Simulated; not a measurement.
# BeAgCs2Br6Cl, a composed functional: a self-consistent calculation at fixed positions

Program: an electronic-structure code (development build), plane waves with its own PAW datasets. The cell is a crystal's, with a point defect. It was generated, and needn't be a real material.

## Input

Lengths are in Å, energies in eV and positions fractional. Keys for the starting density, mixing and convergence are left out.

```yaml
crystal:
  lattice:
    - [-0.069225, 5.619151, 5.608909]
    - [5.70015, -0.01785, 5.557534]
    - [5.643133, 5.510759, 0.039166]
  atoms:
    - { symbol: Be, position: [0.005343, 0.011743, 0.982695] }
    - { symbol: Ag, position: [0.492293, 0.490887, 0.516725] }
    - { symbol: Cs, position: [0.250789, 0.243433, 0.256414] }
    - { symbol: Cs, position: [0.742247, 0.74672, 0.754816] }
    - { symbol: Br, position: [0.255634, 0.725821, 0.242624] }
    - { symbol: Br, position: [0.238811, 0.743115, 0.770321] }
    - { symbol: Br, position: [0.747871, 0.254813, 0.756375] }
    - { symbol: Br, position: [0.760563, 0.24915, 0.236744] }
    - { symbol: Br, position: [0.231663, 0.243416, 0.752389] }
    - { symbol: Br, position: [0.750004, 0.750499, 0.258888] }
    - { symbol: Cl, position: [0.736394, 0.050401, 0.177665] }
kpoints:
  mp_grid: { grid: [3, 3, 3], shift: [0.5, 0.5, 0.0] }
magnetization:
  spin_polarized: false
scf:
  occupations: { method: fermi_dirac }
  lower_state_search: "off"
hamiltonian:
  pseudopotentials: { kind: paw }
  xc:
    exchange: { pbe: { weight: 1.0, kappa: 0.527, mu: 0.1924 } }
    correlation: lyp
total_charge: 2
basis:
  ecutwfc: 420
```

## Result

- Free energy: -36583.3654 eV per cell, -3325.7605 eV per atom (its zero depends on the PAW datasets)
- Energy extrapolated to zero smearing: -36583.2139 eV per cell
- Valence electrons: 86
- k-points at the start of the run: 14
- Spin: not polarised

Electrons near each atom are the smooth valence density's integral over a sphere (radii in Å: Be 1.31, Ag 1.40, Cs 1.40, Br 1.40, Cl 1.28). The spheres may overlap, only waves up to 11 Å⁻¹ are summed, and the values aren't ionic charges.

| Atom | Electrons |
|---|---|
| Be 1 | 1.63 |
| Ag 2 | 17.75 |
| Cs 3 | 6.62 |
| Cs 4 | 6.61 |
| Br 5 | 5.87 |
| Br 6 | 5.87 |
| Br 7 | 5.93 |
| Br 8 | 6.32 |
| Br 9 | 5.91 |
| Br 10 | 6.17 |
| Cl 11 | 6.77 |

Long-wave Fourier components of the smooth valence density, as its integral over the cell times exp(-iG·r), in electrons:

| h k l | d, Å | Re | Im |
|---|---|---|---|
| 1 0 0 | 6.570 | -15.5 | 4.67 |
| 0 1 0 | 6.489 | -11.1 | -2.89 |
| 1 1 1 | 6.464 | -7.14 | 1.43 |
| 0 0 1 | 6.403 | -11.7 | -2.97 |
| 0 1 1 | 5.705 | 16.8 | -5.72 |
| 1 0 1 | 5.572 | 20.3 | 2.27 |
| 1 1 0 | 5.563 | 17.2 | 6.31 |
| 1 -1 0 | 4.032 | 14.7 | 5.17 |
| 1 0 -1 | 3.987 | 12.2 | 3.20 |
| 1 2 1 | 3.979 | 20.6 | 0.98 |
| 2 1 1 | 3.969 | 15.0 | 4.25 |
| 1 1 2 | 3.942 | 19.0 | -5.37 |
| 0 1 -1 | 3.905 | 18.8 | 5.45 |
| 1 -1 -1 | 3.453 | -19.0 | -0.84 |

This state isn't known to be the ground state.
